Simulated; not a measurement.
# Pt6Ba2YRh, PBE: a self-consistent calculation at fixed positions

Program: an electronic-structure code (development build), plane waves with its own PAW datasets. The cell is disordered. It was generated, and needn't be a real material.

## Input

Lengths are in Å, energies in eV and positions fractional. Keys for the starting density, mixing and convergence are left out.

```yaml
crystal:
  lattice:
    - [6.746376, 1.154413, 0.041955]
    - [0.517149, 6.145495, 0.237929]
    - [0.481327, -0.101178, 4.727873]
  atoms:
    - { symbol: Pt, position: [0.024368, 0.793914, 0.730432] }
    - { symbol: Pt, position: [0.752587, 0.042899, 0.369526] }
    - { symbol: Pt, position: [0.395496, 0.901525, 0.624562] }
    - { symbol: Pt, position: [0.616085, 0.100655, 0.857671] }
    - { symbol: Pt, position: [0.730023, 0.715351, 0.993798] }
    - { symbol: Pt, position: [0.888422, 0.246572, 0.962764] }
    - { symbol: Ba, position: [0.019397, 0.406202, 0.434961] }
    - { symbol: Ba, position: [0.484648, 0.469603, 0.315206] }
    - { symbol: "Y", position: [0.154067, 0.90785, 0.204465] }
    - { symbol: Rh, position: [0.25376, 0.2568, 0.904861] }
kpoints:
  mp_grid: { grid: [3, 3, 4], shift: [0.0, 0.5, 0.0] }
magnetization:
  spin_polarized: false
scf:
  occupations: { method: fermi_dirac }
  lower_state_search: "off"
hamiltonian:
  pseudopotentials: { kind: paw }
  xc: pbe
basis:
  ecutwfc: 420
```

## Result

- Free energy: -97286.6827 eV per cell, -9728.6683 eV per atom (its zero depends on the PAW datasets)
- Energy extrapolated to zero smearing: -97286.5761 eV per cell
- Valence electrons: 156
- k-points at the start of the run: 19
- Spin: not polarised

Electrons near each atom are the smooth valence density's integral over a sphere (radii in Å: Pt 1.40, Ba 1.40, Y 1.40, Rh 1.40). The spheres may overlap, only waves up to 11 Å⁻¹ are summed, and the values aren't ionic charges.

| Atom | Electrons |
|---|---|
| Pt 1 | 17.26 |
| Pt 2 | 17.35 |
| Pt 3 | 17.14 |
| Pt 4 | 17.65 |
| Pt 5 | 17.25 |
| Pt 6 | 17.50 |
| Ba 7 | 7.71 |
| Ba 8 | 7.62 |
| Y 9 | 9.32 |
| Rh 10 | 16.60 |

Long-wave Fourier components of the smooth valence density, as its integral over the cell times exp(-iG·r), in electrons:

| h k l | d, Å | Re | Im |
|---|---|---|---|
| 1 0 0 | 6.593 | 6.55 | 16.3 |
| 0 1 0 | 5.975 | 35.2 | -5.28 |
| 1 1 0 | 5.106 | -7.55 | 8.65 |
| 0 0 1 | 4.728 | 21.3 | 21.5 |
| 1 0 1 | 4.037 | 15.4 | 11.5 |
| 1 -1 0 | 3.962 | -9.05 | 5.71 |
| 0 1 -1 | 3.708 | -2.59 | -25.7 |
| 0 1 1 | 3.708 | -8.98 | -5.73 |
| 1 0 -1 | 3.674 | -3.33 | 13.2 |
| 1 1 1 | 3.610 | -16.1 | -20.9 |
| 1 1 -1 | 3.344 | -8.40 | 9.09 |
| 2 0 0 | 3.297 | -11.4 | 0.12 |
| 2 1 0 | 3.250 | -2.90 | 4.83 |
| 1 -1 1 | 3.130 | 29.3 | -11.8 |

This state isn't known to be the ground state.
